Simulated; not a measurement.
# SnCoS4Cu2, r2SCAN +U: a self-consistent calculation at fixed positions

Program: an electronic-structure code (development build), plane waves with its own PAW datasets. The cell is strained, with displaced atoms. It was generated, and needn't be a real material.

## Input

Lengths are in Å, energies in eV and positions fractional. Keys for the starting density, mixing and convergence are left out.

```yaml
crystal:
  lattice:
    - [-0.024069, 5.448962, 0.04867]
    - [5.495991, -0.024069, 0.045468]
    - [2.690502, 2.663786, -5.46292]
  atoms:
    - { symbol: Sn, position: [0.544605, 0.528404, 0.958705] }
    - { symbol: Co, position: [0.03136, 0.022249, 0.995] }
    - { symbol: S, position: [0.378472, 0.411752, 0.714536] }
    - { symbol: S, position: [0.586789, 0.053634, 0.310436] }
    - { symbol: S, position: [0.870314, 0.921353, 0.70403] }
    - { symbol: S, position: [0.129566, 0.631228, 0.253947] }
    - { symbol: Cu, position: [0.758673, 0.259065, 0.475673] }
    - { symbol: Cu, position: [0.240957, 0.749955, 0.505257] }
kpoints:
  mp_grid: { grid: [4, 4, 3], shift: [0.0, 0.0, 0.0] }
magnetization:
  spin_polarized: false
scf:
  occupations: { method: tetrahedron }
  lower_state_search: "off"
hamiltonian:
  pseudopotentials: { kind: paw }
  xc: r2scan
  hubbard:
    projectors: all-electron-ortho-atomic
    sites: [{ species: Co, l: d, u_eff: 3.94 }]
basis:
  ecutwfc: 500
```

## Result

- Free energy: -28054.2478 eV per cell, -3506.7810 eV per atom (its zero depends on the PAW datasets)
- Valence electrons: 93
- k-points at the start of the run: 26
- Spin: not polarised

Electrons near each atom are the smooth valence density's integral over a sphere (radii in Å: Sn 1.40, Co 1.39, S 1.32, Cu 1.40). The spheres may overlap, only waves up to 11 Å⁻¹ are summed, and the values aren't ionic charges.

| Atom | Electrons |
|---|---|
| Sn 1 | 12.25 |
| Co 2 | 16.17 |
| S 3 | 5.48 |
| S 4 | 5.44 |
| S 5 | 5.52 |
| S 6 | 5.37 |
| Cu 7 | 18.76 |
| Cu 8 | 19.05 |

Eigenvalues of the Hubbard occupation matrices (for one spin):

- Co 2 3d: 0.12 0.79 0.96 0.99 0.99

Long-wave Fourier components of the smooth valence density, as the integral over the cell of the density times exp(-iG·r), in electrons:

| h k l | d, Å | Re | Im |
|---|---|---|---|
| 0 0 1 | 5.509 | -12.4 | 1.32 |
| 0 1 0 | 4.950 | 4.38 | 1.46 |
| 1 0 0 | 4.919 | 5.10 | -0.65 |
| 0 1 1 | 4.885 | 2.19 | -2.94 |
| 1 0 1 | 4.849 | 5.09 | -2.86 |
| 1 -1 0 | 3.886 | -8.70 | -0.08 |
| 1 1 1 | 3.852 | -9.38 | -6.31 |
| 1 1 0 | 3.193 | 49.4 | 2.00 |
| 1 -1 -1 | 3.177 | 50.9 | -16.5 |
| 1 -1 1 | 3.174 | 49.6 | 13.9 |
| 1 1 2 | 3.121 | 51.0 | -11.2 |
| 0 1 -1 | 3.077 | 6.18 | 1.76 |
| 1 0 -1 | 3.071 | 2.41 | 0.79 |
| 0 1 2 | 3.030 | 10.2 | -3.03 |

A later search on this cell and these settings reached a state 6.8 meV per atom lower, so the state above isn't the ground state. Spin polarisation was switched off, and a magnetic state may lie much lower.
